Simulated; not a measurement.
# PtK2Br6, r2SCAN: a self-consistent calculation at fixed positions

Program: an electronic-structure code (development build), plane waves with its own PAW datasets. The cell is strained, with displaced atoms. It was generated, and needn't be a real material.

## Input

Lengths are in Å, energies in eV and positions fractional. Keys for the starting density, mixing and convergence are left out.

```yaml
crystal:
  lattice:
    - [-0.002334, 5.111517, 5.106783]
    - [5.010591, 0.068516, 5.035934]
    - [5.1178, 5.147877, -0.038693]
  atoms:
    - { symbol: Pt, position: [0.001635, 0.986682, 0.998296] }
    - { symbol: K, position: [0.265353, 0.255614, 0.22183] }
    - { symbol: K, position: [0.7572, 0.742183, 0.760616] }
    - { symbol: Br, position: [0.765792, 0.242128, 0.21591] }
    - { symbol: Br, position: [0.229124, 0.772093, 0.251174] }
    - { symbol: Br, position: [0.246354, 0.76763, 0.763881] }
    - { symbol: Br, position: [0.774605, 0.232432, 0.765586] }
    - { symbol: Br, position: [0.225165, 0.231478, 0.775742] }
    - { symbol: Br, position: [0.759695, 0.765754, 0.239476] }
kpoints:
  mp_grid: { grid: [3, 3, 3], shift: [0.5, 0.5, 0.5] }
magnetization:
  spin_polarized: false
scf:
  occupations: { method: gaussian, width: 0.0164 }
  lower_state_search: "off"
hamiltonian:
  pseudopotentials: { kind: paw }
  xc: r2scan
basis:
  ecutwfc: 500
```

## Result

- Free energy: -32388.5211 eV per cell, -3598.7246 eV per atom (its zero depends on the PAW datasets)
- Energy extrapolated to zero smearing: -32388.5211 eV per cell
- Valence electrons: 78
- k-points at the start of the run: 14
- Spin: not polarised

Electrons near each atom are the smooth valence density's integral over a sphere (radii in Å: Pt 1.40, K 1.40, Br 1.40). The spheres may overlap, only waves up to 11 Å⁻¹ are summed, and the values aren't ionic charges.

| Atom | Electrons |
|---|---|
| Pt 1 | 17.44 |
| K 2 | 7.79 |
| K 3 | 7.79 |
| Br 4 | 6.20 |
| Br 5 | 6.15 |
| Br 6 | 6.28 |
| Br 7 | 6.23 |
| Br 8 | 6.20 |
| Br 9 | 6.22 |

Long-wave Fourier components of the smooth valence density, as the integral over the cell of the density times exp(-iG·r), in electrons:

| h k l | d, Å | Re | Im |
|---|---|---|---|
| 0 0 1 | 5.940 | 20.8 | 0.25 |
| 1 0 0 | 5.884 | 18.6 | -0.12 |
| 1 1 1 | 5.880 | 18.3 | 1.20 |
| 0 1 0 | 5.775 | 18.2 | 1.23 |
| 1 0 1 | 5.095 | 11.2 | 1.15 |
| 1 1 0 | 5.090 | 11.3 | 0.44 |
| 0 1 1 | 5.064 | 11.2 | -0.89 |
| 1 0 -1 | 3.629 | 16.4 | -1.36 |
| 1 1 2 | 3.629 | 16.5 | 2.02 |
| 2 1 1 | 3.613 | 16.4 | -0.06 |
| 0 1 -1 | 3.589 | 16.2 | -1.04 |
| 1 -1 0 | 3.555 | 16.3 | -1.74 |
| 1 2 1 | 3.551 | 16.3 | 1.51 |
| 0 1 2 | 3.091 | 7.22 | 0.60 |

This state isn't known to be the ground state.
